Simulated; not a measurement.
# Mn4Ge4Y4, r2SCAN: a self-consistent calculation at fixed positions

Program: an electronic-structure code (development build), plane waves with its own PAW datasets. The cell is strained, with displaced atoms. It was generated, and needn't be a real material.

## Input

Lengths are in Å, energies in eV and positions fractional. Keys for the starting density, mixing and convergence are left out.

```yaml
crystal:
  lattice:
    - [6.953385, -0.04763, 0.012167]
    - [-0.027774, 4.091301, 0.106261]
    - [0.014114, 0.211383, 8.439934]
  atoms:
    - { symbol: Mn, position: [0.145339, 0.244699, 0.055154] }
    - { symbol: Mn, position: [0.336028, 0.848304, 0.539143] }
    - { symbol: Mn, position: [0.637028, 0.16607, 0.421275] }
    - { symbol: Mn, position: [0.849282, 0.778848, 0.959739] }
    - { symbol: Ge, position: [0.265006, 0.302283, 0.393422] }
    - { symbol: Ge, position: [0.244994, 0.766346, 0.837582] }
    - { symbol: Ge, position: [0.763839, 0.248484, 0.143569] }
    - { symbol: Ge, position: [0.722066, 0.745702, 0.619625] }
    - { symbol: "Y", position: [0.035024, 0.265111, 0.675977] }
    - { symbol: "Y", position: [0.47471, 0.759745, 0.185063] }
    - { symbol: "Y", position: [0.523915, 0.230415, 0.838036] }
    - { symbol: "Y", position: [0.022363, 0.779959, 0.292406] }
kpoints:
  mp_grid: { grid: [3, 5, 2], shift: [0.5, 0.0, 0.0] }
magnetization:
  spin_polarized: false
scf:
  occupations: { method: fermi_dirac }
  lower_state_search: "off"
hamiltonian:
  pseudopotentials: { kind: paw }
  xc: r2scan
basis:
  ecutwfc: 500
```

## Result

- Free energy: -48265.5539 eV per cell, -4022.1295 eV per atom (its zero depends on the PAW datasets)
- Energy extrapolated to zero smearing: -48265.2957 eV per cell
- Valence electrons: 160
- k-points at the start of the run: 16
- Spin: not polarised

Electrons near each atom are the smooth valence density's integral over a sphere (radii in Å: Mn 1.40, Ge 1.40, Y 1.40). The spheres may overlap, only waves up to 11 Å⁻¹ are summed, and the values aren't ionic charges.

| Atom | Electrons |
|---|---|
| Mn 1 | 14.20 |
| Mn 2 | 14.59 |
| Mn 3 | 14.41 |
| Mn 4 | 14.21 |
| Ge 5 | 13.39 |
| Ge 6 | 13.14 |
| Ge 7 | 13.19 |
| Ge 8 | 12.98 |
| Y 9 | 8.88 |
| Y 10 | 8.90 |
| Y 11 | 8.91 |
| Y 12 | 8.98 |

Long-wave Fourier components of the smooth valence density, as the integral over the cell of the density times exp(-iG·r), in electrons:

| h k l | d, Å | Re | Im |
|---|---|---|---|
| 0 0 1 | 8.432 | -2.02 | -4.22 |
| 1 0 0 | 6.953 | -1.64 | -4.74 |
| 1 0 1 | 5.375 | 22.8 | 6.18 |
| 1 0 -1 | 5.354 | 15.4 | 5.73 |
| 0 0 2 | 4.216 | 14.8 | 0.44 |
| 0 1 0 | 4.087 | 15.2 | -0.24 |
| 0 1 1 | 3.754 | -27.3 | -0.12 |
| 1 0 2 | 3.611 | 15.4 | -7.58 |
| 0 1 -1 | 3.606 | 16.8 | -1.41 |
| 1 0 -2 | 3.599 | -17.1 | 7.04 |
| 1 -1 0 | 3.545 | -5.23 | 2.48 |
| 1 1 0 | 3.502 | -6.48 | 1.92 |
| 2 0 0 | 3.476 | -31.5 | -6.23 |
| 1 -1 -1 | 3.318 | 5.48 | -2.91 |

This state isn't known to be the ground state. Spin polarisation was switched off, and a magnetic state may lie much lower.
